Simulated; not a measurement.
# Ir4S4Si4, PBE: a self-consistent calculation at fixed positions

Program: an electronic-structure code (development build), plane waves with its own PAW datasets. The cell is a known structure type with other elements put in, then strained and with its atoms displaced. It was generated, and needn't be a real material.

## Input

Lengths are in Å, energies in eV and positions fractional. Keys for the starting density, mixing and convergence are left out.

```yaml
crystal:
  lattice:
    - [6.444011, 0.238366, 0.013738]
    - [0.146617, 4.051265, 0.057744]
    - [0.014991, 0.102441, 7.334315]
  atoms:
    - { symbol: Ir, position: [0.160129, 0.243589, 0.070829] }
    - { symbol: Ir, position: [0.343583, 0.765412, 0.556123] }
    - { symbol: Ir, position: [0.645478, 0.243814, 0.435346] }
    - { symbol: Ir, position: [0.873793, 0.733572, 0.93157] }
    - { symbol: S, position: [0.005376, 0.214212, 0.68136] }
    - { symbol: S, position: [0.515532, 0.72597, 0.184938] }
    - { symbol: S, position: [0.514983, 0.210782, 0.819757] }
    - { symbol: S, position: [0.007401, 0.779373, 0.303139] }
    - { symbol: Si, position: [0.25672, 0.21082, 0.354493] }
    - { symbol: Si, position: [0.232354, 0.790878, 0.874004] }
    - { symbol: Si, position: [0.742226, 0.20809, 0.145859] }
    - { symbol: Si, position: [0.723659, 0.727824, 0.630093] }
kpoints:
  mp_grid: { grid: [3, 5, 3], shift: [0.0, 0.5, 0.0] }
magnetization:
  spin_polarized: false
scf:
  occupations: { method: methfessel_paxton, width: 0.1183 }
  lower_state_search: "off"
hamiltonian:
  pseudopotentials: { kind: paw }
  xc: pbe
basis:
  ecutwfc: 420
```

## Result

- Free energy: -53888.7495 eV per cell, -4490.7291 eV per atom (its zero depends on the PAW datasets)
- Energy extrapolated to zero smearing: -53888.7486 eV per cell
- Valence electrons: 108
- k-points at the start of the run: 23
- Spin: not polarised

Electrons near each atom are the smooth valence density's integral over a sphere (radii in Å: Ir 1.40, S 1.32, Si 1.40). The spheres may overlap, only waves up to 11 Å⁻¹ are summed, and the values aren't ionic charges.

| Atom | Electrons |
|---|---|
| Ir 1 | 16.14 |
| Ir 2 | 16.01 |
| Ir 3 | 16.10 |
| Ir 4 | 15.99 |
| S 5 | 5.17 |
| S 6 | 5.24 |
| S 7 | 5.15 |
| S 8 | 5.23 |
| Si 9 | 3.88 |
| Si 10 | 3.66 |
| Si 11 | 3.62 |
| Si 12 | 3.50 |

Long-wave Fourier components of the smooth valence density, as its integral over the cell times exp(-iG·r), in electrons:

| h k l | d, Å | Re | Im |
|---|---|---|---|
| 0 0 1 | 7.332 | -0.25 | -1.69 |
| 1 0 0 | 6.431 | 0.67 | -2.07 |
| 1 0 1 | 4.841 | 22.9 | 0.74 |
| 1 0 -1 | 4.829 | 24.7 | -2.29 |
| 0 1 0 | 4.042 | 3.99 | 0.04 |
| 0 0 2 | 3.666 | 21.6 | 0.39 |
| 0 1 1 | 3.582 | -13.1 | 0.35 |
| 1 1 0 | 3.541 | 0.33 | 0.14 |
| 0 1 -1 | 3.498 | 8.82 | -0.21 |
| 1 -1 0 | 3.315 | -1.15 | -4.70 |
| 1 1 1 | 3.221 | -27.9 | 0.80 |
| 2 0 0 | 3.216 | -5.04 | -1.70 |
| 1 0 2 | 3.188 | -20.6 | -1.71 |
| 1 0 -2 | 3.181 | 19.0 | -2.09 |

This state isn't known to be the ground state.
